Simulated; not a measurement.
# YNa5, PBE: a self-consistent calculation at fixed positions

Program: an electronic-structure code (development build), plane waves with its own PAW datasets. The cell is a known structure type with other elements put in, then strained and with its atoms displaced. It was generated, and needn't be a real material.

## Input

Lengths are in Å, energies in eV and positions fractional. Keys for the starting density, mixing and convergence are left out.

```yaml
crystal:
  lattice:
    - [5.549082, 0.107205, 0.027193]
    - [-2.681699, 4.676725, -0.028524]
    - [0.022017, -0.013956, 4.513079]
  atoms:
    - { symbol: "Y", position: [0.011136, 0.000743, 0.995046] }
    - { symbol: Na, position: [0.328296, 0.667903, 0.006729] }
    - { symbol: Na, position: [0.662577, 0.344968, 0.042765] }
    - { symbol: Na, position: [0.476879, 0.98362, 0.50782] }
    - { symbol: Na, position: [0.496186, 0.511169, 0.483918] }
    - { symbol: Na, position: [0.023581, 0.518573, 0.510262] }
kpoints:
  mp_grid: { grid: [4, 4, 4], shift: [0.5, 0.0, 0.0] }
magnetization:
  spin_polarized: false
scf:
  occupations: { method: fermi_dirac, width: 0.116 }
  lower_state_search: "off"
hamiltonian:
  pseudopotentials: { kind: paw }
  xc: pbe
basis:
  ecutwfc: 420
```

## Result

- Free energy: -11275.1969 eV per cell, -1879.1995 eV per atom (its zero depends on the PAW datasets)
- Energy extrapolated to zero smearing: -11275.1081 eV per cell
- Valence electrons: 56
- k-points at the start of the run: 32
- Spin: not polarised

Electrons near each atom are the smooth valence density's integral over a sphere (radii in Å: Y 1.40, Na 1.40). The spheres may overlap, only waves up to 11 Å⁻¹ are summed, and the values aren't ionic charges.

| Atom | Electrons |
|---|---|
| Y 1 | 8.88 |
| Na 2 | 8.64 |
| Na 3 | 8.59 |
| Na 4 | 8.56 |
| Na 5 | 8.56 |
| Na 6 | 8.56 |

Long-wave Fourier components of the smooth valence density, as its integral over the cell times exp(-iG·r), in electrons:

| h k l | d, Å | Re | Im |
|---|---|---|---|
| 1 0 0 | 4.867 | -7.56 | -3.23 |
| 0 1 0 | 4.728 | -8.02 | 2.51 |
| 1 -1 0 | 4.704 | -7.25 | -0.39 |
| 0 0 1 | 4.513 | -0.31 | -2.01 |
| 1 0 1 | 3.318 | 7.22 | 3.42 |
| 1 0 -1 | 3.300 | 4.38 | -0.68 |
| 1 -1 1 | 3.276 | 4.78 | -1.55 |
| 0 1 -1 | 3.275 | 6.59 | -3.42 |
| 0 1 1 | 3.254 | 3.99 | 0.40 |
| 1 -1 -1 | 3.238 | 7.35 | -0.77 |
| 1 1 0 | 2.787 | 11.4 | -0.69 |
| 2 -1 0 | 2.773 | 11.0 | 2.17 |
| 1 -2 0 | 2.695 | 10.8 | 0.98 |
| 2 0 0 | 2.434 | 15.4 | -0.66 |

This state isn't known to be the ground state.
